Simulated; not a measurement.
# Pt2, PBE: a self-consistent calculation at fixed positions

Program: an electronic-structure code (development build), plane waves with its own PAW datasets. The system is an isolated atom, molecule or cluster in a periodic box.

## Input

Lengths are in Å, energies in eV and positions fractional. Keys for the starting density, mixing and convergence are left out.

```yaml
crystal:
  lattice:
    - [14.098928, 0.0, 0.0]
    - [0.0, 10.533981, 0.0]
    - [0.0, 0.0, 13.776532]
  atoms:
    - { symbol: Pt, position: [0.95586, 0.88463, 0.228175] }
    - { symbol: Pt, position: [0.765892, 0.933531, 0.390564] }
kpoints:
  mp_grid: { grid: [1, 1, 1], shift: [0.0, 0.0, 0.0] }
magnetization:
  spin_polarized: false
scf:
  occupations: { method: cold, width: 0.0153 }
  lower_state_search: "off"
hamiltonian:
  pseudopotentials: { kind: paw }
  xc: pbe
basis:
  ecutwfc: 420
```

## Result

- Free energy: -25035.4291 eV per cell, -12517.7145 eV per atom (its zero depends on the PAW datasets)
- Energy extrapolated to zero smearing: -25035.4272 eV per cell
- Valence electrons: 36
- k-points at the start of the run: 1
- Spin: not polarised

Electrons near each atom are the smooth valence density's integral over a sphere (radii in Å: Pt 1.40). The spheres may overlap, only waves up to 11 Å⁻¹ are summed, and the values aren't ionic charges.

| Atom | Electrons |
|---|---|
| Pt 1 | 16.46 |
| Pt 2 | 16.46 |

Long-wave Fourier components of the smooth valence density, as its integral over the cell times exp(-iG·r), in electrons:

| h k l | d, Å | Re | Im |
|---|---|---|---|
| 1 0 0 | 14.099 | 18.7 | 22.3 |
| 0 0 1 | 13.777 | -11.2 | -28.5 |
| 0 1 0 | 10.534 | 28.6 | 18.4 |
| 1 0 1 | 9.854 | 16.3 | -29.8 |
| 1 0 -1 | 9.854 | -14.6 | 4.91 |
| 1 1 0 | 8.439 | 3.79 | 30.1 |
| 1 -1 0 | 8.439 | 23.5 | 7.33 |
| 0 1 1 | 8.368 | 5.20 | -25.9 |
| 0 1 -1 | 8.368 | -25.4 | 18.4 |
| 1 1 1 | 7.196 | 28.6 | -15.6 |
| 1 1 -1 | 7.196 | -18.4 | -4.66 |
| 1 -1 1 | 7.196 | -2.22 | -31.6 |
| 1 -1 -1 | 7.196 | -6.34 | 7.90 |
| 2 0 0 | 7.050 | -2.14 | 11.9 |

This state isn't known to be the ground state.
